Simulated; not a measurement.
# Sn4Cu4La2BrHoBi2O4, PBE: a self-consistent calculation at fixed positions

Program: an electronic-structure code (development build), plane waves with its own PAW datasets. The cell is a stack of two films. It was generated, and needn't be a real material.

## Input

Lengths are in Å, energies in eV and positions fractional. Keys for the starting density, mixing and convergence are left out.

```yaml
crystal:
  lattice:
    - [9.800338, -0.001978, 0.001677]
    - [0.00084, -4.163019, 0.000285]
    - [0.001536, -0.000613, 8.968515]
  atoms:
    - { symbol: Sn, position: [0.773085, 0.064004, 0.428032] }
    - { symbol: Sn, position: [0.020013, 0.561996, 0.144333] }
    - { symbol: Cu, position: [0.528264, 0.05009, 0.426439] }
    - { symbol: Cu, position: [0.267701, 0.569236, 0.142961] }
    - { symbol: La, position: [0.135205, 0.057661, 0.431093] }
    - { symbol: La, position: [0.658933, 0.568767, 0.138247] }
    - { symbol: Sn, position: [0.399452, 0.562272, 0.431865] }
    - { symbol: Sn, position: [0.400617, 0.070043, 0.143458] }
    - { symbol: Cu, position: [0.901021, 0.552852, 0.42467] }
    - { symbol: Cu, position: [0.895957, 0.054096, 0.143141] }
    - { symbol: Br, position: [0.865688, 0.942609, 0.853635] }
    - { symbol: Ho, position: [0.366194, 0.94041, 0.856068] }
    - { symbol: Bi, position: [0.088493, 0.433649, 0.667505] }
    - { symbol: Bi, position: [0.640357, 0.420128, 0.665837] }
    - { symbol: O, position: [0.2048, 0.940229, 0.671187] }
    - { symbol: O, position: [0.20432, 0.435844, 0.849917] }
    - { symbol: O, position: [0.518965, 0.939789, 0.666986] }
    - { symbol: O, position: [0.522232, 0.431052, 0.848113] }
kpoints:
  mp_grid: { grid: [2, 4, 2], shift: [0.0, 0.5, 0.5] }
magnetization:
  spin_polarized: false
scf:
  occupations: { method: fermi_dirac }
  lower_state_search: "off"
hamiltonian:
  pseudopotentials: { kind: paw }
  xc: pbe
basis:
  ecutwfc: 420
```

## Result

- Free energy: -104260.1349 eV per cell, -5792.2297 eV per atom (its zero depends on the PAW datasets)
- Energy extrapolated to zero smearing: -104259.6672 eV per cell
- Valence electrons: 236
- k-points at the start of the run: 8
- Spin: not polarised

Electrons near each atom are the smooth valence density's integral over a sphere (radii in Å: Sn 1.40, Cu 1.40, La 1.40, Br 1.40, Ho 1.40, Bi 1.40, O 0.95). The spheres may overlap, only waves up to 11 Å⁻¹ are summed, and the values aren't ionic charges.

| Atom | Electrons |
|---|---|
| Sn 1 | 12.56 |
| Sn 2 | 12.46 |
| Cu 3 | 18.91 |
| Cu 4 | 18.73 |
| La 5 | 8.42 |
| La 6 | 8.15 |
| Sn 7 | 12.39 |
| Sn 8 | 12.54 |
| Cu 9 | 18.75 |
| Cu 10 | 18.72 |
| Br 11 | 6.03 |
| Ho 12 | 18.98 |
| Bi 13 | 13.01 |
| Bi 14 | 12.86 |
| O 15 | 5.64 |
| O 16 | 5.62 |
| O 17 | 5.59 |
| O 18 | 5.64 |

Long-wave Fourier components of the smooth valence density, as its integral over the cell times exp(-iG·r), in electrons:

| h k l | d, Å | Re | Im |
|---|---|---|---|
| 1 0 0 | 9.800 | -10.0 | -12.7 |
| 0 0 1 | 8.969 | -16.5 | -24.2 |
| 1 0 1 | 6.617 | 15.9 | -40.5 |
| 1 0 -1 | 6.615 | -7.92 | -6.99 |
| 2 0 0 | 4.900 | 14.1 | 30.5 |
| 0 0 2 | 4.484 | -0.94 | -8.13 |
| 2 0 1 | 4.301 | 16.5 | 16.8 |
| 2 0 -1 | 4.300 | -46.8 | 24.2 |
| 0 1 0 | 4.163 | 1.63 | -0.65 |
| 1 0 2 | 4.078 | -9.46 | -9.85 |
| 1 0 -2 | 4.077 | 4.27 | 36.2 |
| 1 1 0 | 3.832 | -11.5 | 11.3 |
| 1 -1 0 | 3.831 | -37.4 | 7.40 |
| 0 1 1 | 3.776 | 5.95 | 9.54 |

This state isn't known to be the ground state.
